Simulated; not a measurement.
# Mo2Bi2, r2SCAN: a self-consistent calculation at fixed positions

Program: an electronic-structure code (development build), plane waves with its own PAW datasets. The cell is a known structure type with other elements put in, at an estimated volume. It was generated, and needn't be a real material.

## Input

Lengths are in Å, energies in eV and positions fractional. Keys for the starting density, mixing and convergence are left out.

```yaml
crystal:
  lattice:
    - [2.160382, 3.74189, 0.0]
    - [-2.160382, 3.74189, 0.0]
    - [0.0, 0.0, 5.721753]
  atoms:
    - { symbol: Mo, position: [0.0, 0.0, 0.0] }
    - { symbol: Mo, position: [0.0, 0.0, 0.5] }
    - { symbol: Bi, position: [0.33333, 0.33334, 0.25] }
    - { symbol: Bi, position: [0.66666, 0.66667, 0.75] }
kpoints:
  mp_grid: { grid: [5, 5, 3], shift: [0.0, 0.0, 0.5] }
magnetization:
  spin_polarized: false
scf:
  occupations: { method: gaussian, width: 0.0109 }
  lower_state_search: "off"
hamiltonian:
  pseudopotentials: { kind: paw }
  xc: r2scan
basis:
  ecutwfc: 500
```

## Result

- Free energy: -34754.2940 eV per cell, -8688.5735 eV per atom (its zero depends on the PAW datasets)
- Energy extrapolated to zero smearing: -34754.2938 eV per cell
- Valence electrons: 58
- k-points at the start of the run: 10
- Spin: not polarised

Electrons near each atom are the smooth valence density's integral over a sphere (radii in Å: Mo 1.40, Bi 1.40). The spheres may overlap, only waves up to 11 Å⁻¹ are summed, and the values aren't ionic charges.

| Atom | Electrons |
|---|---|
| Mo 1 | 12.60 |
| Mo 2 | 12.60 |
| Bi 3 | 13.04 |
| Bi 4 | 13.04 |

Long-wave Fourier components of the smooth valence density, as its integral over the cell times exp(-iG·r), in electrons:

| h k l | d, Å | Re | Im |
|---|---|---|---|
| 0 1 0 | 3.742 | 9.08 | 0.00 |
| 1 0 0 | 3.742 | 9.08 | 0.00 |
| 1 1 0 | 3.742 | 9.08 | 0.00 |
| 0 1 1 | 3.132 | -14.3 | 0.00 |
| 0 1 -1 | 3.132 | 14.3 | 0.00 |
| 1 0 1 | 3.132 | -14.3 | 0.00 |
| 1 0 -1 | 3.132 | 14.3 | 0.00 |
| 1 1 1 | 3.132 | 14.3 | 0.00 |
| 1 1 -1 | 3.132 | -14.3 | 0.00 |
| 0 0 2 | 2.861 | -0.50 | 0.00 |
| 0 1 2 | 2.273 | 16.2 | 0.00 |
| 0 1 -2 | 2.273 | 16.2 | 0.00 |
| 1 0 2 | 2.273 | 16.2 | 0.00 |
| 1 0 -2 | 2.273 | 16.2 | 0.00 |

This state isn't known to be the ground state.
